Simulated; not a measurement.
# Eu3HgCo, LDA: a self-consistent calculation at fixed positions

Program: an electronic-structure code (development build), plane waves with its own PAW datasets. The cell is disordered. It was generated, and needn't be a real material.

## Input

Lengths are in Å, energies in eV and positions fractional. Keys for the starting density, mixing and convergence are left out.

```yaml
crystal:
  lattice:
    - [4.358746, 0.252308, -2.570231]
    - [0.018099, 5.557762, -0.150453]
    - [0.473332, -0.021184, 5.268008]
  atoms:
    - { symbol: Eu, position: [0.247944, 0.014731, 0.487243], spin: -7.0 }
    - { symbol: Eu, position: [0.674677, 0.648621, 0.939345], spin: -7.0 }
    - { symbol: Eu, position: [0.691678, 0.330084, 0.427901], spin: -7.0 }
    - { symbol: Hg, position: [0.163276, 0.171683, 0.958724] }
    - { symbol: Co, position: [0.177266, 0.531488, 0.434255], spin: 3.0 }
kpoints:
  mp_grid: { grid: [4, 3, 4], shift: [0.0, 0.0, 0.5] }
magnetization:
  spin_polarized: true
scf:
  occupations: { method: fermi_dirac }
  lower_state_search: "off"
hamiltonian:
  pseudopotentials: { kind: paw }
  xc: lda
basis:
  ecutwfc: 420
```

## Result

- Free energy: -44280.8987 eV per cell, -8856.1797 eV per atom (its zero depends on the PAW datasets)
- Energy extrapolated to zero smearing: -44280.7590 eV per cell
- Valence electrons: 88
- k-points at the start of the run: 24
- Spin: collinear
- Total spin moment of the cell: about -20.6 μB

Electrons near each atom are the smooth valence density's integral over a sphere (radii in Å: Eu 1.40, Hg 1.40, Co 1.39). The spheres may overlap, only waves up to 11 Å⁻¹ are summed, and the values aren't ionic charges. The spin moments are the program's own, from other spheres that don't overlap.

| Atom | Electrons | Spin moment, μB |
|---|---|---|
| Eu 1 | 15.05 | -6.64 |
| Eu 2 | 14.87 | -6.74 |
| Eu 3 | 15.06 | -6.68 |
| Hg 4 | 18.77 | -0.03 |
| Co 5 | 16.59 | 0.76 |

Long-wave Fourier components of the smooth valence density, as its integral over the cell times exp(-iG·r), in electrons:

| h k l | d, Å | Re | Im |
|---|---|---|---|
| 0 1 0 | 5.548 | -8.19 | -14.5 |
| 0 0 1 | 4.779 | -10.7 | -3.74 |
| 1 0 0 | 4.570 | 4.63 | -16.6 |
| 1 0 -1 | 4.364 | 2.40 | 12.0 |
| 1 1 0 | 3.634 | -5.59 | -21.8 |
| 0 1 -1 | 3.625 | 9.91 | -2.64 |
| 0 1 1 | 3.616 | 3.08 | 9.72 |
| 1 1 -1 | 3.532 | -27.7 | -13.8 |
| 1 -1 0 | 3.429 | 10.4 | -9.32 |
| 1 -1 -1 | 3.336 | 34.8 | -6.40 |
| 0 2 0 | 2.774 | 6.01 | -17.0 |
| 1 0 1 | 2.765 | -1.88 | 8.49 |
| 1 0 -2 | 2.629 | 1.64 | -14.8 |
| 2 0 -1 | 2.524 | 11.9 | -4.97 |

This state isn't known to be the ground state.
